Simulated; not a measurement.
# MgMn3, r2SCAN: a self-consistent calculation at fixed positions

Program: an electronic-structure code (development build), plane waves with its own PAW datasets. The cell is a known structure type with other elements put in, at an estimated volume. It was generated, and needn't be a real material.

## Input

Lengths are in Å, energies in eV and positions fractional. Keys for the starting density, mixing and convergence are left out.

```yaml
crystal:
  lattice:
    - [3.793678, 0.0, 0.0]
    - [0.0, 3.793678, 0.0]
    - [0.0, 0.0, 3.793678]
  atoms:
    - { symbol: Mg, position: [0.0, 0.0, 0.0] }
    - { symbol: Mn, position: [0.0, 0.5, 0.5] }
    - { symbol: Mn, position: [0.5, 0.0, 0.5] }
    - { symbol: Mn, position: [0.5, 0.5, 0.0] }
kpoints:
  mp_grid: { grid: [5, 5, 5], shift: [0.0, 0.0, 0.0] }
magnetization:
  spin_polarized: false
scf:
  occupations: { method: fermi_dirac }
  lower_state_search: "off"
hamiltonian:
  pseudopotentials: { kind: paw }
  xc: r2scan
basis:
  ecutwfc: 500
```

## Result

- Free energy: -13633.9761 eV per cell, -3408.4940 eV per atom (its zero depends on the PAW datasets)
- Energy extrapolated to zero smearing: -13633.8079 eV per cell
- Valence electrons: 55
- k-points at the start of the run: 10
- Spin: not polarised

Electrons near each atom are the smooth valence density's integral over a sphere (radii in Å: Mg 1.40, Mn 1.40). The spheres may overlap, only waves up to 11 Å⁻¹ are summed, and the values aren't ionic charges.

| Atom | Electrons |
|---|---|
| Mg 1 | 9.51 |
| Mn 2 | 14.55 |
| Mn 3 | 14.55 |
| Mn 4 | 14.55 |

Long-wave Fourier components of the smooth valence density, as its integral over the cell times exp(-iG·r), in electrons:

| h k l | d, Å | Re | Im |
|---|---|---|---|
| 0 0 1 | 3.794 | -3.89 | 0.00 |
| 0 1 0 | 3.794 | -3.89 | 0.00 |
| 1 0 0 | 3.794 | -3.89 | 0.00 |
| 0 1 1 | 2.683 | -2.85 | 0.00 |
| 0 1 -1 | 2.683 | -2.85 | 0.00 |
| 1 0 1 | 2.683 | -2.85 | 0.00 |
| 1 0 -1 | 2.683 | -2.85 | 0.00 |
| 1 1 0 | 2.683 | -2.85 | 0.00 |
| 1 -1 0 | 2.683 | -2.85 | 0.00 |
| 1 1 1 | 2.190 | 30.4 | 0.00 |
| 1 1 -1 | 2.190 | 30.4 | 0.00 |
| 1 -1 1 | 2.190 | 30.4 | 0.00 |
| 1 -1 -1 | 2.190 | 30.4 | 0.00 |
| 0 0 2 | 1.897 | 26.6 | 0.00 |

This state isn't known to be the ground state.
